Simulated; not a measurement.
# Ru2Si2Ti, r2SCAN: a self-consistent calculation at fixed positions

Program: an electronic-structure code (development build), plane waves with its own PAW datasets. The cell is a known structure type with other elements put in, then strained and with its atoms displaced. It was generated, and needn't be a real material.

## Input

Lengths are in Å, energies in eV and positions fractional. Keys for the starting density, mixing and convergence are left out.

```yaml
crystal:
  lattice:
    - [-0.003981, 3.903551, -0.001911]
    - [3.89695, -0.003981, 0.003418]
    - [1.942513, 1.952006, -4.523643]
  atoms:
    - { symbol: Ru, position: [0.742053, 0.253746, 0.491915] }
    - { symbol: Ru, position: [0.208138, 0.76741, 0.505841] }
    - { symbol: Si, position: [0.321385, 0.34559, 0.280207] }
    - { symbol: Si, position: [0.558003, 0.568173, 0.792549] }
    - { symbol: Ti, position: [0.907966, 0.958285, 0.016052] }
kpoints:
  mp_grid: { grid: [5, 5, 4], shift: [0.0, 0.5, 0.0] }
magnetization:
  spin_polarized: false
scf:
  occupations: { method: fermi_dirac, width: 0.0132 }
  lower_state_search: "off"
hamiltonian:
  pseudopotentials: { kind: paw }
  xc: r2scan
basis:
  ecutwfc: 500
```

## Result

- Free energy: -15565.4517 eV per cell, -3113.0903 eV per atom (its zero depends on the PAW datasets)
- Energy extrapolated to zero smearing: -15565.4509 eV per cell
- Valence electrons: 52
- k-points at the start of the run: 51
- Spin: not polarised

Electrons near each atom are the smooth valence density's integral over a sphere (radii in Å: Ru 1.40, Si 1.40, Ti 1.40). The spheres may overlap, only waves up to 11 Å⁻¹ are summed, and the values aren't ionic charges.

| Atom | Electrons |
|---|---|
| Ru 1 | 15.95 |
| Ru 2 | 15.92 |
| Si 3 | 5.23 |
| Si 4 | 4.26 |
| Ti 5 | 10.67 |

Long-wave Fourier components of the smooth valence density, as its integral over the cell times exp(-iG·r), in electrons:

| h k l | d, Å | Re | Im |
|---|---|---|---|
| 0 0 1 | 4.524 | -16.0 | -1.20 |
| 1 0 1 | 3.586 | 3.53 | 3.24 |
| 1 0 0 | 3.583 | 6.93 | 3.97 |
| 0 1 0 | 3.581 | 6.41 | 1.38 |
| 0 1 1 | 3.577 | 3.89 | 1.38 |
| 1 -1 0 | 2.761 | -9.16 | -1.65 |
| 1 1 1 | 2.755 | -11.3 | 3.62 |
| 1 0 2 | 2.388 | 6.33 | 2.19 |
| 0 1 -1 | 2.387 | 5.97 | 2.36 |
| 1 0 -1 | 2.386 | 2.79 | 3.69 |
| 0 1 2 | 2.383 | 8.41 | 0.16 |
| 1 -1 1 | 2.359 | 20.0 | 4.56 |
| 1 -1 -1 | 2.355 | 19.4 | 5.47 |
| 1 1 0 | 2.354 | 18.5 | 5.63 |

This state isn't known to be the ground state.
